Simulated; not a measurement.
# Ag6TeCs2, r2SCAN: a self-consistent calculation at fixed positions

Program: an electronic-structure code (development build), plane waves with its own PAW datasets. The cell is a known structure type with other elements put in, at an estimated volume, with no exact symmetry. It was generated, and needn't be a real material.

## Input

Lengths are in Å, energies in eV and positions fractional. Keys for the starting density, mixing and convergence are left out.

```yaml
crystal:
  lattice:
    - [0.12828396, 5.04540996, 5.1302964]
    - [5.05870215, 0.2190033, 5.03957705]
    - [5.23089305, 5.12688252, 0.04681239]
  atoms:
    - { symbol: Ag, position: [0.743618, 0.232669, 0.258602] }
    - { symbol: Ag, position: [0.266076, 0.724145, 0.244133] }
    - { symbol: Ag, position: [0.234057, 0.758493, 0.748677] }
    - { symbol: Ag, position: [0.765936, 0.244908, 0.730454] }
    - { symbol: Ag, position: [0.257382, 0.247978, 0.729042] }
    - { symbol: Ag, position: [0.744323, 0.754817, 0.244246] }
    - { symbol: Te, position: [0.014039, 0.973171, 0.001469] }
    - { symbol: Cs, position: [0.237295, 0.284858, 0.239512] }
    - { symbol: Cs, position: [0.751298, 0.754414, 0.75557] }
kpoints:
  mp_grid: { grid: [3, 3, 3], shift: [0.5, 0.0, 0.0] }
magnetization:
  spin_polarized: false
scf:
  occupations: { method: fermi_dirac }
  lower_state_search: "off"
hamiltonian:
  pseudopotentials: { kind: paw }
  xc: r2scan
basis:
  ecutwfc: 500
```

## Result

- Free energy: -63985.2435 eV per cell, -7109.4715 eV per atom (its zero depends on the PAW datasets)
- Energy extrapolated to zero smearing: -63985.1424 eV per cell
- Valence electrons: 148
- k-points at the start of the run: 14
- Spin: not polarised

Electrons near each atom are the smooth valence density's integral over a sphere (radii in Å: Ag 1.40, Te 1.40, Cs 1.40). The spheres may overlap, only waves up to 11 Å⁻¹ are summed, and the values aren't ionic charges.

| Atom | Electrons |
|---|---|
| Ag 1 | 18.01 |
| Ag 2 | 18.08 |
| Ag 3 | 18.14 |
| Ag 4 | 18.01 |
| Ag 5 | 18.01 |
| Ag 6 | 18.08 |
| Te 7 | 14.57 |
| Cs 8 | 6.72 |
| Cs 9 | 6.71 |

Long-wave Fourier components of the smooth valence density, as its integral over the cell times exp(-iG·r), in electrons:

| h k l | d, Å | Re | Im |
|---|---|---|---|
| 1 1 1 | 5.970 | 15.9 | 1.11 |
| 0 0 1 | 5.895 | 10.0 | -0.35 |
| 1 0 0 | 5.769 | 13.5 | -1.08 |
| 0 1 0 | 5.631 | 13.2 | 2.21 |
| 0 1 1 | 5.074 | 33.1 | 11.3 |
| 1 1 0 | 5.060 | 33.6 | 5.60 |
| 1 0 1 | 4.969 | 33.6 | 2.90 |
| 1 1 2 | 3.661 | -9.44 | -1.36 |
| 1 0 -1 | 3.601 | -9.60 | -5.91 |
| 2 1 1 | 3.595 | -9.69 | 2.49 |
| 1 2 1 | 3.565 | -10.1 | 1.29 |
| 0 1 -1 | 3.497 | -9.74 | 4.34 |
| 1 -1 0 | 3.448 | -9.30 | 2.86 |
| 0 1 2 | 3.105 | 5.49 | 0.89 |

This state isn't known to be the ground state.
